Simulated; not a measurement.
# Si6Sm3Ag6, r2SCAN: a self-consistent calculation at fixed positions

Program: an electronic-structure code (development build), plane waves with its own PAW datasets. The cell is a slab in vacuum. It was generated, and needn't be a real material.

## Input

Lengths are in Å, energies in eV and positions fractional. Keys for the starting density, mixing and convergence are left out.

```yaml
crystal:
  lattice:
    - [4.154599, 0.0, 0.0]
    - [-2.126563, 5.86084, 0.0]
    - [0.0, 0.0, 28.73243037]
  atoms:
    - { symbol: Si, position: [0.730789, 0.431663, 0.38726927] }
    - { symbol: Si, position: [0.887966, 0.695797, 0.52961469] }
    - { symbol: Si, position: [0.059077, 0.971583, 0.66912809] }
    - { symbol: Si, position: [0.513491, 0.988342, 0.41953129] }
    - { symbol: Si, position: [0.717899, 0.289642, 0.56383222] }
    - { symbol: Si, position: [0.857203, 0.533403, 0.70416704] }
    - { symbol: Sm, position: [0.037511, 0.093856, 0.33485342] }
    - { symbol: Sm, position: [0.230442, 0.350649, 0.47492578] }
    - { symbol: Sm, position: [0.388839, 0.613626, 0.61523629] }
    - { symbol: Ag, position: [0.774041, 0.522536, 0.29583296] }
    - { symbol: Ag, position: [0.923434, 0.781188, 0.43934813] }
    - { symbol: Ag, position: [0.084977, 0.027275, 0.58009446] }
    - { symbol: Ag, position: [0.347352, 0.658033, 0.37144366] }
    - { symbol: Ag, position: [0.515631, 0.934172, 0.50691398] }
    - { symbol: Ag, position: [0.673688, 0.1909, 0.65144741] }
kpoints:
  mp_grid: { grid: [5, 3, 1], shift: [0.5, 0.0, 0.0] }
magnetization:
  spin_polarized: false
scf:
  occupations: { method: cold, width: 0.1468 }
hamiltonian:
  pseudopotentials: { kind: paw }
  xc: r2scan
efield:
  axis: 3
  dipole_correction: true
basis:
  ecutwfc: 500
```

## Result

- Free energy: -74216.2871 eV per cell, -4947.7525 eV per atom (its zero depends on the PAW datasets)
- Energy extrapolated to zero smearing: -74216.3501 eV per cell
- Valence electrons: 186
- k-points at the start of the run: 8
- Spin: not polarised

Electrons near each atom are the smooth valence density's integral over a sphere (radii in Å: Si 1.40, Sm 1.40, Ag 1.40). The spheres may overlap, only waves up to 11 Å⁻¹ are summed, and the values aren't ionic charges.

| Atom | Electrons |
|---|---|
| Si 1 | 3.35 |
| Si 2 | 3.40 |
| Si 3 | 3.13 |
| Si 4 | 3.51 |
| Si 5 | 3.31 |
| Si 6 | 2.83 |
| Sm 7 | 13.63 |
| Sm 8 | 13.62 |
| Sm 9 | 13.62 |
| Ag 10 | 17.95 |
| Ag 11 | 18.35 |
| Ag 12 | 18.30 |
| Ag 13 | 18.31 |
| Ag 14 | 18.27 |
| Ag 15 | 18.28 |

Long-wave Fourier components of the smooth valence density, as the integral over the cell of the density times exp(-iG·r), in electrons:

| h k l | d, Å | Re | Im |
|---|---|---|---|
| 0 0 1 | 28.732 | -135 | -14.1 |
| 0 0 2 | 14.366 | 32.2 | 7.25 |
| 0 0 3 | 9.578 | 31.8 | 10.1 |
| 0 0 4 | 7.183 | -25.7 | -10.9 |
| 0 1 0 | 5.861 | 7.23 | 12.0 |
| 0 0 5 | 5.747 | -7.55 | -9.37 |
| 0 1 1 | 5.743 | 2.44 | 7.23 |
| 0 1 -1 | 5.743 | -33.1 | -33.1 |
| 0 1 2 | 5.427 | 1.22 | -6.56 |
| 0 1 -2 | 5.427 | 49.9 | 33.9 |
| 0 1 3 | 4.999 | -1.32 | -2.63 |
| 0 1 -3 | 4.999 | -35.9 | -16.7 |
| 0 0 6 | 4.789 | 20.5 | 26.5 |
| 0 1 4 | 4.541 | -2.25 | -4.02 |

This state isn't known to be the ground state. Spin polarisation was switched off, and a magnetic state may lie much lower.
